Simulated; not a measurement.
# ZnO4C4H4, PBE: a self-consistent calculation at fixed positions

Program: an electronic-structure code (development build), plane waves with its own PAW datasets. The cell is strained, with displaced atoms. It was generated, and needn't be a real material.

## Input

Lengths are in Å, energies in eV and positions fractional. Keys for the starting density, mixing and convergence are left out.

```yaml
crystal:
  lattice:
    - [3.425936, 2.839705, 0.034934]
    - [3.526804, -2.967554, -0.020017]
    - [1.808004, -0.087909, -5.935406]
  atoms:
    - { symbol: Zn, position: [0.992185, 0.013113, 0.999436] }
    - { symbol: O, position: [0.823963, 0.183856, 0.745919] }
    - { symbol: O, position: [0.803649, 0.21135, 0.251476] }
    - { symbol: C, position: [0.386917, 0.418524, 0.59755] }
    - { symbol: C, position: [0.587836, 0.626611, 0.418422] }
    - { symbol: H, position: [0.230367, 0.527173, 0.678414] }
    - { symbol: H, position: [0.440369, 0.76698, 0.334723] }
    - { symbol: H, position: [0.285958, 0.305293, 0.499597] }
    - { symbol: H, position: [0.708142, 0.677903, 0.495228] }
    - { symbol: C, position: [0.526292, 0.230515, 0.751562] }
    - { symbol: C, position: [0.813239, 0.460525, 0.230633] }
    - { symbol: O, position: [0.378998, 0.997642, 0.919609] }
    - { symbol: O, position: [0.97354, 0.58348, 0.110917] }
kpoints:
  mp_grid: { grid: [4, 4, 3], shift: [0.5, 0.0, 0.0] }
magnetization:
  spin_polarized: false
scf:
  occupations: { method: fermi_dirac }
  lower_state_search: "off"
hamiltonian:
  pseudopotentials: { kind: paw }
  xc: pbe
basis:
  ecutwfc: 420
```

## Result

- Free energy: -6647.9331 eV per cell, -511.3795 eV per atom (its zero depends on the PAW datasets)
- Energy extrapolated to zero smearing: -6647.9331 eV per cell
- Valence electrons: 56
- k-points at the start of the run: 24
- Spin: not polarised

Electrons near each atom are the smooth valence density's integral over a sphere (radii in Å: Zn 1.40, O 0.95, C 1.06, H 0.66). The spheres may overlap, only waves up to 11 Å⁻¹ are summed, and the values aren't ionic charges.

| Atom | Electrons |
|---|---|
| Zn 1 | 12.76 |
| O 2 | 5.96 |
| O 3 | 6.25 |
| C 4 | 5.25 |
| C 5 | 4.96 |
| H 6 | 1.13 |
| H 7 | 1.04 |
| H 8 | 0.85 |
| H 9 | 1.20 |
| C 10 | 5.19 |
| C 11 | 7.26 |
| O 12 | 5.87 |
| O 13 | 6.42 |

Long-wave Fourier components of the smooth valence density, as its integral over the cell times exp(-iG·r), in electrons:

| h k l | d, Å | Re | Im |
|---|---|---|---|
| 0 0 1 | 5.939 | 11.6 | -0.58 |
| 0 1 0 | 4.437 | 5.28 | -9.98 |
| 1 0 0 | 4.312 | 7.43 | 9.04 |
| 0 1 1 | 3.970 | 20.8 | 8.08 |
| 1 0 1 | 3.818 | 21.5 | -8.43 |
| 1 1 1 | 3.343 | -4.12 | -0.04 |
| 1 1 0 | 3.327 | 10.7 | -2.85 |
| 0 1 -1 | 3.247 | 8.58 | -6.74 |
| 1 0 -1 | 3.233 | 7.30 | 5.27 |
| 0 0 2 | 2.969 | 1.23 | -1.32 |
| 1 -1 0 | 2.902 | -1.26 | -0.20 |
| 0 1 2 | 2.744 | 5.71 | 18.8 |
| 1 0 2 | 2.671 | 4.19 | -17.3 |
| 1 -1 -1 | 2.627 | -0.67 | -7.22 |

This state isn't known to be the ground state.
